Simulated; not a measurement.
# C6Zn, a composed functional: a self-consistent calculation at fixed positions

Program: an electronic-structure code (development build), plane waves with its own PAW datasets. The system is an isolated atom, molecule or cluster in a periodic box.

## Input

Lengths are in Å, energies in eV and positions fractional. Keys for the starting density, mixing and convergence are left out.

```yaml
crystal:
  lattice:
    - [11.830734, 0.0, 0.0]
    - [0.0, 11.569561, 0.0]
    - [0.0, 0.0, 11.193958]
  atoms:
    - { symbol: C, position: [0.436916315, 0.619518834, 0.390128826] }
    - { symbol: C, position: [0.630869418, 0.476665947, 0.392123966] }
    - { symbol: C, position: [0.583258616, 0.622536613, 0.590899402] }
    - { symbol: C, position: [0.412492454, 0.377463387, 0.415996255] }
    - { symbol: C, position: [0.369130582, 0.524307096, 0.60504114] }
    - { symbol: C, position: [0.558960772, 0.381069362, 0.609871174] }
    - { symbol: Zn, position: [0.497312505, 0.503437102, 0.502554864] }
kpoints:
  mp_grid: { grid: [1, 1, 1], shift: [0.0, 0.0, 0.0] }
magnetization:
  spin_polarized: false
scf:
  occupations: { method: fermi_dirac }
  lower_state_search: "off"
hamiltonian:
  pseudopotentials: { kind: paw }
  xc: { exchange: pbe, correlation: pbe }
basis:
  ecutwfc: 420
```

## Result

- Free energy: -4787.7198 eV per cell, -683.9600 eV per atom (its zero depends on the PAW datasets)
- Energy extrapolated to zero smearing: -4787.7154 eV per cell
- Valence electrons: 36
- k-points at the start of the run: 1
- Spin: not polarised

Electrons near each atom are the smooth valence density's integral over a sphere (radii in Å: C 1.06, Zn 1.40). The spheres may overlap, only waves up to 11 Å⁻¹ are summed, and the values aren't ionic charges.

| Atom | Electrons |
|---|---|
| C 1 | 3.01 |
| C 2 | 2.98 |
| C 3 | 3.01 |
| C 4 | 2.99 |
| C 5 | 3.05 |
| C 6 | 3.00 |
| Zn 7 | 12.66 |

Long-wave Fourier components of the smooth valence density, as its integral over the cell times exp(-iG·r), in electrons:

| h k l | d, Å | Re | Im |
|---|---|---|---|
| 1 0 0 | 11.831 | -30.5 | -0.38 |
| 0 1 0 | 11.570 | -30.2 | 0.28 |
| 0 0 1 | 11.194 | -29.9 | 0.28 |
| 1 1 0 | 8.272 | 25.7 | 0.04 |
| 1 -1 0 | 8.272 | 25.6 | 0.59 |
| 1 0 1 | 8.131 | 25.3 | 0.09 |
| 1 0 -1 | 8.131 | 26.0 | 0.71 |
| 0 1 1 | 8.045 | 25.2 | -0.45 |
| 0 1 -1 | 8.045 | 25.6 | 0.03 |
| 1 1 1 | 6.652 | -22.5 | 0.09 |
| 1 1 -1 | 6.652 | -20.9 | -0.33 |
| 1 -1 1 | 6.652 | -22.4 | -0.24 |
| 1 -1 -1 | 6.652 | -21.6 | -0.86 |
| 2 0 0 | 5.915 | 18.2 | 0.57 |

This state isn't known to be the ground state.
